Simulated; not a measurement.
# LiBi, PBE with spin-orbit coupling: a self-consistent calculation at fixed positions

Program: an electronic-structure code (development build), plane waves with its own PAW datasets. The cell is a known structure type with other elements put in, then strained and with its atoms displaced. It was generated, and needn't be a real material.

## Input

Lengths are in Å, energies in eV and positions fractional. Keys for the starting density, mixing and convergence are left out.

```yaml
crystal:
  lattice:
    - [3.597182, 0.06395, 0.023051]
    - [0.06395, 3.440611, 0.100549]
    - [0.023051, 0.100549, 3.359851]
  atoms:
    - { symbol: Li, position: [0.990133, 0.994673, 0.999369] }
    - { symbol: Bi, position: [0.497174, 0.507033, 0.491757] }
kpoints:
  mp_grid: { grid: [5, 5, 5], shift: [0.0, 0.5, 0.5] }
magnetization:
  noncollinear: true
  spin_orbit: true
scf:
  occupations: { method: fermi_dirac }
hamiltonian:
  pseudopotentials: { kind: paw_fr }
  xc: pbe
basis:
  ecutwfc: 420
```

## Result

- Free energy: -12643.8176 eV per cell, -6321.9088 eV per atom (its zero depends on the PAW datasets)
- Energy extrapolated to zero smearing: -12643.8104 eV per cell
- Valence electrons: 18
- k-points at the start of the run: 63
- Spin: spinor wavefunctions, with every site's spin moment under 0.01 μB

Electrons near each atom are the smooth valence density's integral over a sphere (radii in Å: Li 1.40, Bi 1.40). The spheres may overlap, only waves up to 11 Å⁻¹ are summed, and the values aren't ionic charges.

| Atom | Electrons |
|---|---|
| Li 1 | 2.70 |
| Bi 2 | 12.95 |

Long-wave Fourier components of the smooth valence density, as its integral over the cell times exp(-iG·r), in electrons:

| h k l | d, Å | Re | Im |
|---|---|---|---|
| 1 0 0 | 3.595 | -7.38 | -0.04 |
| 0 1 0 | 3.434 | -7.09 | 0.47 |
| 0 0 1 | 3.355 | -6.93 | -0.46 |
| 1 1 0 | 2.529 | 8.05 | -0.01 |
| 0 1 1 | 2.474 | 7.86 | 0.11 |
| 1 0 1 | 2.467 | 7.79 | 0.54 |
| 1 -1 0 | 2.440 | 7.67 | 0.42 |
| 1 0 -1 | 2.439 | 7.68 | -0.11 |
| 0 1 -1 | 2.333 | 7.22 | -0.49 |
| 1 1 1 | 2.071 | -3.14 | 0.03 |
| 1 -1 -1 | 2.006 | -2.88 | -0.01 |
| 1 1 -1 | 1.971 | -2.74 | 0.46 |
| 1 -1 1 | 1.942 | -2.60 | -0.42 |
| 2 0 0 | 1.798 | 4.88 | 0.30 |

This state isn't known to be the ground state.
